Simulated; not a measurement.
# I3ZrV, r2SCAN with spin-orbit coupling: a self-consistent calculation at fixed positions

Program: an electronic-structure code (development build), plane waves with its own PAW datasets. The cell is a known structure type with other elements put in, at an estimated volume. It was generated, and needn't be a real material.

## Input

Lengths are in Å, energies in eV and positions fractional. Keys for the starting density, mixing and convergence are left out.

```yaml
crystal:
  lattice:
    - [5.221025, 0.0, 0.0]
    - [0.0, 5.221025, 0.0]
    - [0.0, 0.0, 5.221025]
  atoms:
    - { symbol: I, position: [0.5, 0.5, 0.0] }
    - { symbol: I, position: [0.0, 0.5, 0.5] }
    - { symbol: I, position: [0.5, 0.0, 0.5] }
    - { symbol: Zr, position: [0.0, 0.0, 0.0] }
    - { symbol: V, position: [0.5, 0.5, 0.5] }
kpoints:
  mp_grid: { grid: [4, 4, 4], shift: [0.0, 0.0, 0.0] }
magnetization:
  noncollinear: true
  spin_orbit: true
scf:
  occupations: { method: fermi_dirac }
hamiltonian:
  pseudopotentials: { kind: paw_fr }
  xc: r2scan
basis:
  ecutwfc: 500
```

## Result

- Free energy: -29650.8551 eV per cell, -5930.1710 eV per atom (its zero depends on the PAW datasets)
- Energy extrapolated to zero smearing: -29650.6750 eV per cell
- Valence electrons: 76
- k-points at the start of the run: 10
- Spin: spinor wavefunctions, with every site's spin moment under 0.01 μB

Electrons near each atom are the smooth valence density's integral over a sphere (radii in Å: I 1.40, Zr 1.40, V 1.40). The spheres may overlap, only waves up to 11 Å⁻¹ are summed, and the values aren't ionic charges.

| Atom | Electrons |
|---|---|
| I 1 | 15.21 |
| I 2 | 15.21 |
| I 3 | 15.21 |
| Zr 4 | 9.68 |
| V 5 | 12.41 |

Long-wave Fourier components of the smooth valence density, as its integral over the cell times exp(-iG·r), in electrons:

| h k l | d, Å | Re | Im |
|---|---|---|---|
| 0 0 1 | 5.221 | -16.0 | 0.00 |
| 0 1 0 | 5.221 | -16.0 | 0.00 |
| 1 0 0 | 5.221 | -16.0 | 0.00 |
| 0 1 1 | 3.692 | 4.82 | 0.00 |
| 0 1 -1 | 3.692 | 4.82 | 0.00 |
| 1 0 1 | 3.692 | 4.82 | 0.00 |
| 1 0 -1 | 3.692 | 4.82 | 0.00 |
| 1 1 0 | 3.692 | 4.82 | 0.00 |
| 1 -1 0 | 3.692 | 4.82 | 0.00 |
| 1 1 1 | 3.014 | 27.9 | 0.00 |
| 1 1 -1 | 3.014 | 27.9 | 0.00 |
| 1 -1 1 | 3.014 | 27.9 | 0.00 |
| 1 -1 -1 | 3.014 | 27.9 | 0.00 |
| 0 0 2 | 2.611 | 39.1 | 0.00 |

A later search on this cell and these settings reached a lower state, so the state above isn't the ground state.
